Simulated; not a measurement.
# CuLi2O2, revPBE0: a self-consistent calculation at fixed positions

Program: an electronic-structure code (development build), plane waves with its own PAW datasets. The cell is a known structure type with other elements put in, at an estimated volume. It was generated, and needn't be a real material.

## Input

Lengths are in Å, energies in eV and positions fractional. Keys for the starting density, mixing and convergence are left out.

```yaml
crystal:
  lattice:
    - [0.0, 2.821939, 0.0]
    - [3.800834, 0.0, 0.0]
    - [1.900417, 1.410969, -4.582731]
  atoms:
    - { symbol: Cu, position: [0.0, 0.5, 0.0], spin: 1.0 }
    - { symbol: Li, position: [0.293, 0.793, 0.414], spin: 0.0 }
    - { symbol: Li, position: [0.707, 0.207, 0.586], spin: 0.0 }
    - { symbol: O, position: [0.356, 0.356, 0.288], spin: 0.0 }
    - { symbol: O, position: [0.644, 0.644, 0.712], spin: 0.0 }
kpoints:
  mp_grid: { grid: [4, 3, 2], shift: [0, 0, 0] }
magnetization:
  spin_polarized: true
scf:
  occupations: { method: fermi_dirac, width: 0.0119 }
hamiltonian:
  pseudopotentials: { kind: paw }
  xc: revpbe0
basis:
  ecutwfc: 420
```

## Result

The hybrid ran on the mesh above. Its free energy and density were then corrected to a 7×5×4 mesh, by adding the change that a revPBE run showed between the two meshes.

- Free energy: -8176.2313 eV per cell, -1635.2463 eV per atom (its zero depends on the PAW datasets)
- Valence electrons: 37
- k-points at the start of the run: 14
- Spin: collinear
- Total spin moment of the cell: about 1.0 μB

Electrons near each atom are the smooth valence density's integral over a sphere (radii in Å: Cu 1.40, Li 1.40, O 0.95). The spheres may overlap, only waves up to 11 Å⁻¹ are summed, and the values aren't ionic charges. The spin moments are the program's own, from other spheres that don't overlap.

| Atom | Electrons | Spin moment, μB |
|---|---|---|
| Cu 1 | 19.18 | 0.71 |
| Li 2 | 3.72 | 0.00 |
| Li 3 | 3.72 | 0.00 |
| O 4 | 5.78 | 0.15 |
| O 5 | 5.78 | 0.15 |

Long-wave Fourier components of the smooth valence density, as its integral over the cell times exp(-iG·r), in electrons:

| h k l | d, Å | Re | Im |
|---|---|---|---|
| 0 0 1 | 4.583 | 9.98 | 0.00 |
| 0 1 0 | 3.511 | -20.5 | 0.00 |
| 0 1 1 | 3.511 | -20.5 | 0.00 |
| 1 0 0 | 2.697 | 7.54 | 0.00 |
| 1 0 1 | 2.697 | 7.54 | 0.00 |
| 0 1 2 | 2.381 | -8.34 | 0.00 |
| 0 1 -1 | 2.381 | -8.34 | 0.00 |
| 0 0 2 | 2.291 | 7.73 | 0.00 |
| 1 1 1 | 2.266 | -8.58 | 0.00 |
| 1 -1 0 | 2.266 | -8.58 | 0.00 |
| 1 0 -1 | 2.073 | 19.8 | 0.00 |
| 1 0 2 | 2.073 | 19.8 | 0.00 |
| 1 1 0 | 2.031 | -10.4 | 0.00 |
| 1 -1 -1 | 2.031 | -10.4 | 0.00 |

This state isn't known to be the ground state.
